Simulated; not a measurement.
# Ni4Si2O8, PBE +U: a self-consistent calculation at fixed positions

Program: an electronic-structure code (development build), plane waves with its own PAW datasets. The cell is strained, with displaced atoms. It was generated, and needn't be a real material.

## Input

Lengths are in Å, energies in eV and positions fractional. Keys for the starting density, mixing and convergence are left out.

```yaml
crystal:
  lattice:
    - [-0.100117, 4.007764, 3.872228]
    - [3.730946, -0.012185, 3.784296]
    - [3.937397, 4.126282, -0.218635]
  atoms:
    - { symbol: Ni, position: [0.636111, 0.60704, 0.644302] }
    - { symbol: Ni, position: [0.121859, 0.627946, 0.60527] }
    - { symbol: Ni, position: [0.629385, 0.629639, 0.148003] }
    - { symbol: Ni, position: [0.628711, 0.120498, 0.636982] }
    - { symbol: Si, position: [0.016879, 0.986999, 0.994524] }
    - { symbol: Si, position: [0.258425, 0.264195, 0.231041] }
    - { symbol: O, position: [0.385416, 0.346779, 0.361541] }
    - { symbol: O, position: [0.354104, 0.875216, 0.876557] }
    - { symbol: O, position: [0.374721, 0.357706, 0.892748] }
    - { symbol: O, position: [0.880712, 0.345952, 0.879216] }
    - { symbol: O, position: [0.884645, 0.388812, 0.350067] }
    - { symbol: O, position: [0.897672, 0.856262, 0.896112] }
    - { symbol: O, position: [0.349523, 0.901143, 0.367468] }
    - { symbol: O, position: [0.873872, 0.894361, 0.349978] }
kpoints:
  mp_grid: { grid: [4, 4, 4], shift: [0.5, 0.0, 0.0] }
magnetization:
  spin_polarized: true
scf:
  occupations: { method: fermi_dirac }
hamiltonian:
  pseudopotentials: { kind: paw }
  xc: pbe
  hubbard: { projectors: atomic, sites: [{ species: Ni, l: d, u_eff: 6.0 }] }
basis:
  ecutwfc: 420
```

## Result

- Free energy: -29163.9123 eV per cell, -2083.1366 eV per atom (its zero depends on the PAW datasets)
- Energy extrapolated to zero smearing: -29163.9123 eV per cell
- Valence electrons: 128
- k-points at the start of the run: 32
- Spin: collinear
- Total spin moment of the cell: about 8.0 μB

Electrons near each atom are the smooth valence density's integral over a sphere (radii in Å: Ni 1.38, Si 1.40, O 0.95). The spheres may overlap, only waves up to 11 Å⁻¹ are summed, and the values aren't ionic charges. The spin moments are the program's own, from other spheres that don't overlap.

| Atom | Electrons | Spin moment, μB |
|---|---|---|
| Ni 1 | 17.94 | 1.64 |
| Ni 2 | 17.78 | 1.66 |
| Ni 3 | 18.08 | 1.62 |
| Ni 4 | 17.83 | 1.64 |
| Si 5 | 7.80 | 0.01 |
| Si 6 | 7.39 | 0.01 |
| O 7 | 5.96 | 0.09 |
| O 8 | 5.95 | 0.09 |
| O 9 | 5.91 | 0.10 |
| O 10 | 5.92 | 0.10 |
| O 11 | 5.88 | 0.13 |
| O 12 | 5.97 | 0.10 |
| O 13 | 5.91 | 0.11 |
| O 14 | 5.85 | 0.12 |

Long-wave Fourier components of the smooth valence density, as its integral over the cell times exp(-iG·r), in electrons:

| h k l | d, Å | Re | Im |
|---|---|---|---|
| 0 0 1 | 4.787 | -17.7 | 16.5 |
| 1 0 0 | 4.605 | -16.7 | 19.5 |
| 0 1 0 | 4.458 | -18.2 | 17.5 |
| 1 1 1 | 4.442 | -18.0 | -16.5 |
| 1 0 1 | 4.071 | -1.94 | -0.34 |
| 1 1 0 | 3.927 | -0.05 | 0.24 |
| 0 1 1 | 3.874 | 3.52 | -0.12 |
| 1 0 -1 | 2.872 | 1.84 | 1.14 |
| 0 1 -1 | 2.871 | 1.41 | -1.09 |
| 1 1 2 | 2.842 | 2.33 | 10.2 |
| 2 1 1 | 2.783 | 1.53 | -2.98 |
| 1 -1 0 | 2.772 | 1.26 | -5.49 |
| 1 2 1 | 2.657 | 1.24 | -3.26 |
| 1 0 2 | 2.494 | 27.0 | 8.18 |

This state isn't known to be the ground state.
